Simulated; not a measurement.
# I2Mn2Br2, r2SCAN: a self-consistent calculation at fixed positions

Program: an electronic-structure code (development build), plane waves with its own PAW datasets. The cell is a known structure type with other elements put in, then strained and with its atoms displaced. It was generated, and needn't be a real material.

## Input

Lengths are in Å, energies in eV and positions fractional. Keys for the starting density, mixing and convergence are left out.

```yaml
crystal:
  lattice:
    - [4.50624, 0.03153, 0.024441]
    - [0.028119, 3.721041, -0.028223]
    - [0.052208, -0.067598, 8.697685]
  atoms:
    - { symbol: I, position: [0.974888, 0.503964, 0.120408] }
    - { symbol: I, position: [0.446849, 0.957361, 0.895518] }
    - { symbol: Mn, position: [0.993544, 0.036169, 0.966794] }
    - { symbol: Mn, position: [0.454109, 0.475638, 0.049333] }
    - { symbol: Br, position: [0.019032, 0.029322, 0.360742] }
    - { symbol: Br, position: [0.49224, 0.563715, 0.689757] }
kpoints:
  mp_grid: { grid: [4, 5, 2], shift: [0.0, 0.5, 0.0] }
magnetization:
  spin_polarized: false
scf:
  occupations: { method: fermi_dirac, width: 0.0818 }
  lower_state_search: "off"
hamiltonian:
  pseudopotentials: { kind: paw }
  xc: r2scan
basis:
  ecutwfc: 500
```

## Result

- Free energy: -28439.5543 eV per cell, -4739.9257 eV per atom (its zero depends on the PAW datasets)
- Energy extrapolated to zero smearing: -28439.5104 eV per cell
- Valence electrons: 78
- k-points at the start of the run: 22
- Spin: not polarised

Electrons near each atom are the smooth valence density's integral over a sphere (radii in Å: I 1.40, Mn 1.40, Br 1.40). The spheres may overlap, only waves up to 11 Å⁻¹ are summed, and the values aren't ionic charges.

| Atom | Electrons |
|---|---|
| I 1 | 15.71 |
| I 2 | 15.93 |
| Mn 3 | 15.66 |
| Mn 4 | 15.55 |
| Br 5 | 6.11 |
| Br 6 | 6.32 |

Long-wave Fourier components of the smooth valence density, as its integral over the cell times exp(-iG·r), in electrons:

| h k l | d, Å | Re | Im |
|---|---|---|---|
| 0 0 1 | 8.697 | 44.9 | -1.64 |
| 1 0 0 | 4.506 | 1.15 | -6.17 |
| 0 0 2 | 4.348 | 21.6 | -1.13 |
| 1 0 1 | 4.020 | 1.68 | -20.8 |
| 1 0 -1 | 3.982 | -3.14 | 12.2 |
| 0 1 0 | 3.720 | -0.27 | -0.24 |
| 0 1 -1 | 3.440 | 2.85 | -15.8 |
| 0 1 1 | 3.402 | -3.88 | 12.2 |
| 1 0 2 | 3.147 | 4.50 | -7.22 |
| 1 0 -2 | 3.111 | -2.03 | 1.68 |
| 0 0 3 | 2.899 | 9.52 | -3.21 |
| 1 1 0 | 2.890 | 6.83 | -6.11 |
| 0 1 -2 | 2.849 | 4.92 | -35.9 |
| 1 -1 0 | 2.848 | 5.87 | 3.04 |

This state isn't known to be the ground state.
